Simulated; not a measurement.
# AlCu2Sc, PBE0: a self-consistent calculation at fixed positions

Program: an electronic-structure code (development build), plane waves with its own PAW datasets. The cell is a known structure type with other elements put in, at an estimated volume. It was generated, and needn't be a real material.

## Input

Lengths are in Å, energies in eV and positions fractional. Keys for the starting density, mixing and convergence are left out.

```yaml
crystal:
  lattice:
    - [0.0, 3.105907, 3.105907]
    - [3.105907, 0.0, 3.105907]
    - [3.105907, 3.105907, 0.0]
  atoms:
    - { symbol: Al, position: [0.0, 0.0, 0.0] }
    - { symbol: Cu, position: [0.25, 0.25, 0.25] }
    - { symbol: Cu, position: [0.75, 0.75, 0.75] }
    - { symbol: Sc, position: [0.5, 0.5, 0.5] }
kpoints:
  mp_grid: { grid: [3, 3, 3], shift: [0, 0, 0] }
magnetization:
  spin_polarized: false
scf:
  occupations: { method: fermi_dirac, width: 0.0229 }
hamiltonian:
  pseudopotentials: { kind: paw }
  xc: pbe0
basis:
  ecutwfc: 420
```

## Result

The hybrid ran on the mesh above. Its free energy and density were then corrected to a 5×5×5 mesh, by adding the change that a PBE run showed between the two meshes.

- Free energy: -15924.4002 eV per cell, -3981.1000 eV per atom (its zero depends on the PAW datasets)
- Valence electrons: 52
- k-points at the start of the run: 4
- Spin: not polarised

Electrons near each atom are the smooth valence density's integral over a sphere (radii in Å: Al 1.40, Cu 1.40, Sc 1.40). The spheres may overlap, only waves up to 11 Å⁻¹ are summed, and the values aren't ionic charges.

| Atom | Electrons |
|---|---|
| Al 1 | 2.02 |
| Cu 2 | 18.77 |
| Cu 3 | 18.77 |
| Sc 4 | 9.49 |

Long-wave Fourier components of the smooth valence density, as its integral over the cell times exp(-iG·r), in electrons:

| h k l | d, Å | Re | Im |
|---|---|---|---|
| 0 0 1 | 3.586 | -6.26 | 0.00 |
| 0 1 0 | 3.586 | -6.26 | 0.00 |
| 1 0 0 | 3.586 | -6.26 | 0.00 |
| 1 1 1 | 3.586 | -6.26 | 0.00 |
| 0 1 1 | 3.106 | -22.7 | 0.00 |
| 1 0 1 | 3.106 | -22.7 | 0.00 |
| 1 1 0 | 3.106 | -22.7 | 0.00 |
| 0 1 -1 | 2.196 | 28.9 | 0.00 |
| 1 0 -1 | 2.196 | 28.9 | 0.00 |
| 1 1 2 | 2.196 | 28.9 | 0.00 |
| 1 2 1 | 2.196 | 28.9 | 0.00 |
| 1 -1 0 | 2.196 | 28.9 | 0.00 |
| 2 1 1 | 2.196 | 28.9 | 0.00 |
| 0 1 2 | 1.873 | -3.86 | 0.00 |

This state isn't known to be the ground state.
